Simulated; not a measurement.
# Pr2As2Ge2, PBE: a self-consistent calculation at fixed positions

Program: an electronic-structure code (development build), plane waves with its own PAW datasets. The cell is a known structure type with other elements put in, at an estimated volume. It was generated, and needn't be a real material.

## Input

Lengths are in Å, energies in eV and positions fractional. Keys for the starting density, mixing and convergence are left out.

```yaml
crystal:
  lattice:
    - [-2.29656381, 3.67919414, 3.93375851]
    - [4.59312863, 0.0, 0.0]
    - [2.29656381, 3.67919414, -3.93375851]
  atoms:
    - { symbol: Pr, position: [0.2064, 0.7064, 0.7936] }
    - { symbol: Pr, position: [0.62735, 0.62735, 0.37265] }
    - { symbol: As, position: [0.21675, 0.00243, 0.21189] }
    - { symbol: As, position: [0.78811, 0.00243, 0.78325] }
    - { symbol: Ge, position: [0.64588, 0.33353, 0.97882] }
    - { symbol: Ge, position: [0.02118, 0.33353, 0.35412] }
kpoints:
  mp_grid: { grid: [4, 5, 4], shift: [0.5, 0.5, 0.5] }
magnetization:
  spin_polarized: true
scf:
  occupations: { method: gaussian, width: 0.1425 }
hamiltonian:
  pseudopotentials: { kind: paw }
  xc: pbe
basis:
  ecutwfc: 420
```

## Result

- Free energy: -32174.9643 eV per cell, -5362.4940 eV per atom (its zero depends on the PAW datasets)
- Energy extrapolated to zero smearing: -32174.8940 eV per cell
- Valence electrons: 84
- k-points at the start of the run: 40 (the crystal's symmetry wasn't imposed)
- Spin: collinear
- Total spin moment of the cell: about 4.8 μB

Electrons near each atom are the smooth valence density's integral over a sphere (radii in Å: Pr 1.40, As 1.40, Ge 1.40). The spheres may overlap, only waves up to 11 Å⁻¹ are summed, and the values aren't ionic charges. The spin moments are the program's own, from other spheres that don't overlap.

| Atom | Electrons | Spin moment, μB |
|---|---|---|
| Pr 1 | 10.43 | 2.19 |
| Pr 2 | 10.51 | 2.20 |
| As 3 | 14.10 | -0.03 |
| As 4 | 14.09 | -0.03 |
| Ge 5 | 12.94 | 0.01 |
| Ge 6 | 12.94 | 0.01 |

Long-wave Fourier components of the smooth valence density, as its integral over the cell times exp(-iG·r), in electrons:

| h k l | d, Å | Re | Im |
|---|---|---|---|
| 0 0 1 | 5.374 | 6.32 | -5.60 |
| 1 0 0 | 5.374 | 6.32 | 5.60 |
| 0 1 0 | 3.967 | 4.88 | -6.51 |
| 1 -1 -1 | 3.967 | 4.88 | -6.51 |
| 1 0 -1 | 3.934 | 5.59 | 6.72 |
| 0 1 1 | 3.896 | -3.22 | 0.00 |
| 1 -1 0 | 3.896 | -3.22 | 0.00 |
| 1 0 1 | 3.679 | -21.2 | 0.00 |
| 0 1 -1 | 2.768 | 11.8 | -8.61 |
| 1 1 0 | 2.768 | 11.8 | -8.61 |
| 1 -1 -2 | 2.768 | 11.8 | -8.61 |
| 2 -1 -1 | 2.768 | 11.8 | -8.61 |
| 1 1 1 | 2.697 | -14.9 | 19.3 |
| 1 -1 1 | 2.697 | -14.9 | -19.3 |

This state isn't known to be the ground state. An open f shell has many self-consistent states, and a run often ends in a higher one.
